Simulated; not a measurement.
# Zn2C2Sb6, PBE: a self-consistent calculation at fixed positions

Program: an electronic-structure code (development build), plane waves with its own PAW datasets. The cell is a known structure type with other elements put in, at an estimated volume. It was generated, and needn't be a real material.

## Input

Lengths are in Å, energies in eV and positions fractional. Keys for the starting density, mixing and convergence are left out.

```yaml
crystal:
  lattice:
    - [6.365226, 0.0, 0.0]
    - [-3.182613, 5.512457, 0.0]
    - [-3.182613, 1.837486, 6.851606]
  atoms:
    - { symbol: Zn, position: [0.0, 0.0, 0.0] }
    - { symbol: Zn, position: [0.5, 0.5, 0.5] }
    - { symbol: C, position: [0.25, 0.75, 0.75] }
    - { symbol: C, position: [0.75, 0.25, 0.25] }
    - { symbol: Sb, position: [0.5264, 0.75, 0.75] }
    - { symbol: Sb, position: [0.25, 0.0264, 0.75] }
    - { symbol: Sb, position: [0.9736, 0.4736, 0.75] }
    - { symbol: Sb, position: [0.4736, 0.25, 0.25] }
    - { symbol: Sb, position: [0.75, 0.9736, 0.25] }
    - { symbol: Sb, position: [0.0264, 0.5264, 0.25] }
kpoints:
  mp_grid: { grid: [4, 4, 3], shift: [0.5, 0.5, 0.0] }
magnetization:
  spin_polarized: false
scf:
  occupations: { method: cold, width: 0.2214 }
  lower_state_search: "off"
hamiltonian:
  pseudopotentials: { kind: paw }
  xc: pbe
total_charge: -2
basis:
  ecutwfc: 420
```

## Result

- Free energy: -46011.9141 eV per cell, -4601.1914 eV per atom (its zero depends on the PAW datasets)
- Energy extrapolated to zero smearing: -46011.9217 eV per cell
- Valence electrons: 124
- k-points at the start of the run: 16
- Spin: not polarised

Electrons near each atom are the smooth valence density's integral over a sphere (radii in Å: Zn 1.40, C 1.06, Sb 1.40). The spheres may overlap, only waves up to 11 Å⁻¹ are summed, and the values aren't ionic charges.

| Atom | Electrons |
|---|---|
| Zn 1 | 11.20 |
| Zn 2 | 11.20 |
| C 3 | 4.93 |
| C 4 | 4.93 |
| Sb 5 | 13.70 |
| Sb 6 | 13.70 |
| Sb 7 | 13.69 |
| Sb 8 | 13.70 |
| Sb 9 | 13.70 |
| Sb 10 | 13.69 |

Long-wave Fourier components of the smooth valence density, as its integral over the cell times exp(-iG·r), in electrons:

| h k l | d, Å | Re | Im |
|---|---|---|---|
| 0 1 1 | 4.858 | -1.99 | 0.00 |
| 1 -1 0 | 4.858 | -1.98 | 0.00 |
| 1 0 -1 | 4.858 | -1.99 | 0.00 |
| 0 1 -1 | 3.759 | 38.5 | 0.00 |
| 1 0 1 | 3.759 | 38.5 | 0.00 |
| 1 -1 -2 | 3.759 | 38.5 | 0.00 |
| 0 0 2 | 3.426 | -46.4 | 0.00 |
| 1 -2 -1 | 3.183 | -1.03 | 0.00 |
| 2 -1 -1 | 3.183 | -1.03 | 0.00 |
| 1 1 0 | 3.183 | -1.03 | 0.00 |
| 1 1 1 | 2.886 | 39.6 | 0.00 |
| 1 1 -1 | 2.886 | -39.6 | 0.00 |
| 1 -2 0 | 2.886 | 39.6 | 0.00 |
| 1 -2 -2 | 2.886 | -39.6 | 0.00 |

This state isn't known to be the ground state.
